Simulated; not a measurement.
# Eu4Zn4As6, r2SCAN: a self-consistent calculation at fixed positions

Program: an electronic-structure code (development build), plane waves with its own PAW datasets. The cell is disordered. It was generated, and needn't be a real material.

## Input

Lengths are in Å, energies in eV and positions fractional. Keys for the starting density, mixing and convergence are left out.

```yaml
crystal:
  lattice:
    - [6.408081, -0.8834, -0.155522]
    - [-0.035649, 6.985417, -0.140502]
    - [-0.057645, -0.636498, 7.334942]
  atoms:
    - { symbol: Eu, position: [0.548866, 0.944722, 0.16957] }
    - { symbol: Eu, position: [0.042022, 0.264717, 0.32646] }
    - { symbol: Eu, position: [0.621924, 0.254743, 0.827722] }
    - { symbol: Eu, position: [0.824181, 0.88279, 0.566418] }
    - { symbol: Zn, position: [0.5145, 0.340881, 0.385801] }
    - { symbol: Zn, position: [0.767027, 0.586842, 0.231136] }
    - { symbol: Zn, position: [0.327318, 0.035598, 0.523542] }
    - { symbol: Zn, position: [0.96792, 0.038128, 0.953697] }
    - { symbol: As, position: [0.395888, 0.493728, 0.105003] }
    - { symbol: As, position: [0.024009, 0.485258, 0.997501] }
    - { symbol: As, position: [0.55022, 0.667963, 0.826588] }
    - { symbol: As, position: [0.139831, 0.755594, 0.300036] }
    - { symbol: As, position: [0.211532, 0.807077, 0.821548] }
    - { symbol: As, position: [0.967623, 0.516598, 0.666054] }
kpoints:
  mp_grid: { grid: [3, 3, 3], shift: [0.5, 0.0, 0.0] }
magnetization:
  spin_polarized: false
scf:
  occupations: { method: fermi_dirac }
  lower_state_search: standard
hamiltonian:
  pseudopotentials: { kind: paw }
  xc: r2scan
basis:
  ecutwfc: 500
```

## Result

- Free energy: -77583.2200 eV per cell, -5541.6586 eV per atom (its zero depends on the PAW datasets)
- Energy extrapolated to zero smearing: -77582.9007 eV per cell
- Valence electrons: 206
- k-points at the start of the run: 14
- Spin: not polarised

Electrons near each atom are the smooth valence density's integral over a sphere (radii in Å: Eu 1.40, Zn 1.40, As 1.40). The spheres may overlap, only waves up to 11 Å⁻¹ are summed, and the values aren't ionic charges.

| Atom | Electrons |
|---|---|
| Eu 1 | 14.79 |
| Eu 2 | 14.77 |
| Eu 3 | 14.77 |
| Eu 4 | 14.80 |
| Zn 5 | 11.23 |
| Zn 6 | 11.42 |
| Zn 7 | 11.27 |
| Zn 8 | 11.18 |
| As 9 | 14.18 |
| As 10 | 14.20 |
| As 11 | 14.05 |
| As 12 | 14.06 |
| As 13 | 14.05 |
| As 14 | 14.09 |

Long-wave Fourier components of the smooth valence density, as its integral over the cell times exp(-iG·r), in electrons:

| h k l | d, Å | Re | Im |
|---|---|---|---|
| 0 0 1 | 7.316 | 12.1 | -5.42 |
| 0 1 0 | 6.875 | -13.3 | 15.0 |
| 1 0 0 | 6.402 | 7.04 | 1.14 |
| 0 1 -1 | 5.311 | -8.49 | -0.09 |
| 1 -1 0 | 5.063 | -13.7 | -8.49 |
| 1 0 -1 | 4.905 | 1.54 | -4.14 |
| 0 1 1 | 4.755 | -25.6 | 10.4 |
| 1 0 1 | 4.735 | -17.1 | 1.93 |
| 1 1 0 | 4.381 | 1.62 | 1.88 |
| 1 -1 1 | 4.271 | 0.35 | 12.8 |
| 1 -1 -1 | 4.063 | -14.4 | 31.4 |
| 1 1 -1 | 3.926 | 17.5 | -14.0 |
| 0 0 2 | 3.658 | -16.2 | 14.4 |
| 1 1 1 | 3.611 | 17.9 | 8.63 |

This state isn't known to be the ground state.
